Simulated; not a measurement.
# Sb4Sc4, a composed functional: a self-consistent calculation at fixed positions

Program: an electronic-structure code (development build), plane waves with its own PAW datasets. The cell is disordered. It was generated, and needn't be a real material.

## Input

Lengths are in Å, energies in eV and positions fractional. Keys for the starting density, mixing and convergence are left out.

```yaml
crystal:
  lattice:
    - [6.063673, 0.645812, -0.05011]
    - [-0.909679, 5.995398, -0.534448]
    - [-1.206667, 0.054533, 6.029398]
  atoms:
    - { symbol: Sb, position: [0.138914, 0.166048, 0.086358] }
    - { symbol: Sb, position: [0.208276, 0.892809, 0.649223] }
    - { symbol: Sb, position: [0.604858, 0.384777, 0.778616] }
    - { symbol: Sb, position: [0.452113, 0.798842, 0.082505] }
    - { symbol: Sc, position: [0.642832, 0.260181, 0.269047] }
    - { symbol: Sc, position: [0.693504, 0.822957, 0.576202] }
    - { symbol: Sc, position: [0.996748, 0.646943, 0.179561] }
    - { symbol: Sc, position: [0.092557, 0.396855, 0.647646] }
kpoints:
  mp_grid: { grid: [3, 3, 3], shift: [0.0, 0.5, 0.5] }
magnetization:
  spin_polarized: false
scf:
  occupations: { method: fermi_dirac }
  lower_state_search: "off"
hamiltonian:
  pseudopotentials: { kind: paw }
  xc:
    exchange: { pbe: { weight: 1.0, kappa: 0.598, mu: 0.2745 } }
    correlation: pbe
basis:
  ecutwfc: 420
```

## Result

- Free energy: -34680.9342 eV per cell, -4335.1168 eV per atom (its zero depends on the PAW datasets)
- Energy extrapolated to zero smearing: -34680.8200 eV per cell
- Valence electrons: 104
- k-points at the start of the run: 14
- Spin: not polarised

Electrons near each atom are the smooth valence density's integral over a sphere (radii in Å: Sb 1.40, Sc 1.40). The spheres may overlap, only waves up to 11 Å⁻¹ are summed, and the values aren't ionic charges.

| Atom | Electrons |
|---|---|
| Sb 1 | 13.11 |
| Sb 2 | 13.16 |
| Sb 3 | 13.13 |
| Sb 4 | 13.14 |
| Sc 5 | 9.38 |
| Sc 6 | 9.36 |
| Sc 7 | 9.36 |
| Sc 8 | 9.39 |

Long-wave Fourier components of the smooth valence density, as the integral over the cell of the density times exp(-iG·r), in electrons:

| h k l | d, Å | Re | Im |
|---|---|---|---|
| 0 1 0 | 6.072 | 1.26 | 1.45 |
| 0 0 1 | 6.012 | 5.91 | 4.11 |
| 1 0 0 | 5.963 | -2.81 | -7.16 |
| 1 0 -1 | 4.748 | -6.65 | -4.53 |
| 0 1 -1 | 4.402 | -0.60 | 0.07 |
| 1 -1 0 | 4.375 | -5.63 | -8.92 |
| 0 1 1 | 4.153 | 0.23 | -8.72 |
| 1 1 0 | 4.143 | 2.05 | -16.5 |
| 1 0 1 | 3.857 | -1.67 | -9.83 |
| 1 1 -1 | 3.744 | -1.42 | -19.9 |
| 1 -1 -1 | 3.735 | -2.39 | -3.99 |
| 1 -1 1 | 3.368 | 6.52 | 7.39 |
| 1 1 1 | 3.154 | 5.01 | -3.70 |
| 0 2 0 | 3.036 | -18.8 | 20.8 |

This state isn't known to be the ground state.
